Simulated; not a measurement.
# Ni5Ce, r2SCAN with spin-orbit coupling: a self-consistent calculation at fixed positions

Program: an electronic-structure code (development build), plane waves with its own PAW datasets. The cell is a known structure type with other elements put in, at an estimated volume. It was generated, and needn't be a real material.

## Input

Lengths are in Å, energies in eV and positions fractional. Keys for the starting density, mixing and convergence are left out.

```yaml
crystal:
  lattice:
    - [2.456417, 4.254635, 0.0]
    - [-2.456417, 4.254635, 0.0]
    - [0.0, 0.0, 4.107315]
  atoms:
    - { symbol: Ni, position: [0.3333, 0.3334, 0.0], spin: 2, spin_axis: [-0.31437, -0.63852, -0.70247] }
    - { symbol: Ni, position: [0.6666, 0.6667, 0.0], spin: 2, spin_axis: [-0.31437, -0.63852, -0.70247] }
    - { symbol: Ni, position: [0.5, 0.5, 0.5], spin: 2, spin_axis: [-0.31437, -0.63852, -0.70247] }
    - { symbol: Ni, position: [0.5, 0.0, 0.5], spin: 2, spin_axis: [-0.31437, -0.63852, -0.70247] }
    - { symbol: Ni, position: [0.0, 0.5, 0.5], spin: 2, spin_axis: [-0.31437, -0.63852, -0.70247] }
    - { symbol: Ce, position: [0.0, 0.0, 0.0], spin: 1, spin_axis: [-0.31437, -0.63852, -0.70247] }
kpoints:
  mp_grid: { grid: [4, 4, 5], shift: [0.0, 0.0, 0.0] }
magnetization:
  noncollinear: true
  spin_orbit: true
scf:
  occupations: { method: fermi_dirac }
hamiltonian:
  pseudopotentials: { kind: paw_fr }
  xc: r2scan
basis:
  ecutwfc: 500
```

## Result

- Free energy: -35795.6250 eV per cell, -5965.9375 eV per atom (its zero depends on the PAW datasets)
- Energy extrapolated to zero smearing: -35795.5203 eV per cell
- Valence electrons: 102
- k-points at the start of the run: 80
- Spin: spinor wavefunctions
- Total spin moment of the cell: about (-0.4, -0.8, -0.9) μB

Electrons near each atom are the smooth valence density's integral over a sphere (radii in Å: Ni 1.38, Ce 1.40). The spheres may overlap, only waves up to 11 Å⁻¹ are summed, and the values aren't ionic charges. The spin moments are the program's own, under a smooth weight round each atom that overlaps its neighbours', so an atom can show some of a neighbour's spin and they needn't add up to the total.

| Atom | Electrons | Spin moment (x, y, z), μB |
|---|---|---|
| Ni 1 | 17.86 | -0.11, -0.22, -0.24 |
| Ni 2 | 17.86 | -0.11, -0.22, -0.24 |
| Ni 3 | 17.89 | -0.15, -0.31, -0.34 |
| Ni 4 | 17.89 | -0.15, -0.31, -0.34 |
| Ni 5 | 17.89 | -0.15, -0.31, -0.34 |
| Ce 6 | 9.30 | 0.17, 0.34, 0.37 |

Long-wave Fourier components of the smooth valence density, as its integral over the cell times exp(-iG·r), in electrons:

| h k l | d, Å | Re | Im |
|---|---|---|---|
| 0 1 0 | 4.255 | -23.9 | 0.00 |
| 1 0 0 | 4.255 | -23.9 | 0.00 |
| 1 1 0 | 4.255 | -23.9 | 0.00 |
| 0 0 1 | 4.107 | -8.40 | 0.00 |
| 0 1 1 | 2.955 | 4.40 | 0.00 |
| 0 1 -1 | 2.955 | 4.40 | 0.00 |
| 1 0 1 | 2.955 | 4.40 | 0.00 |
| 1 0 -1 | 2.955 | 4.40 | 0.00 |
| 1 1 1 | 2.955 | 4.41 | 0.00 |
| 1 1 -1 | 2.955 | 4.41 | 0.00 |
| 1 -1 0 | 2.456 | 15.0 | 0.02 |
| 1 2 0 | 2.456 | 15.0 | -0.01 |
| 2 1 0 | 2.456 | 15.0 | 0.01 |
| 0 2 0 | 2.127 | 23.8 | 0.01 |

This state isn't known to be the ground state. An open f shell has many self-consistent states, and a run often ends in a higher one.
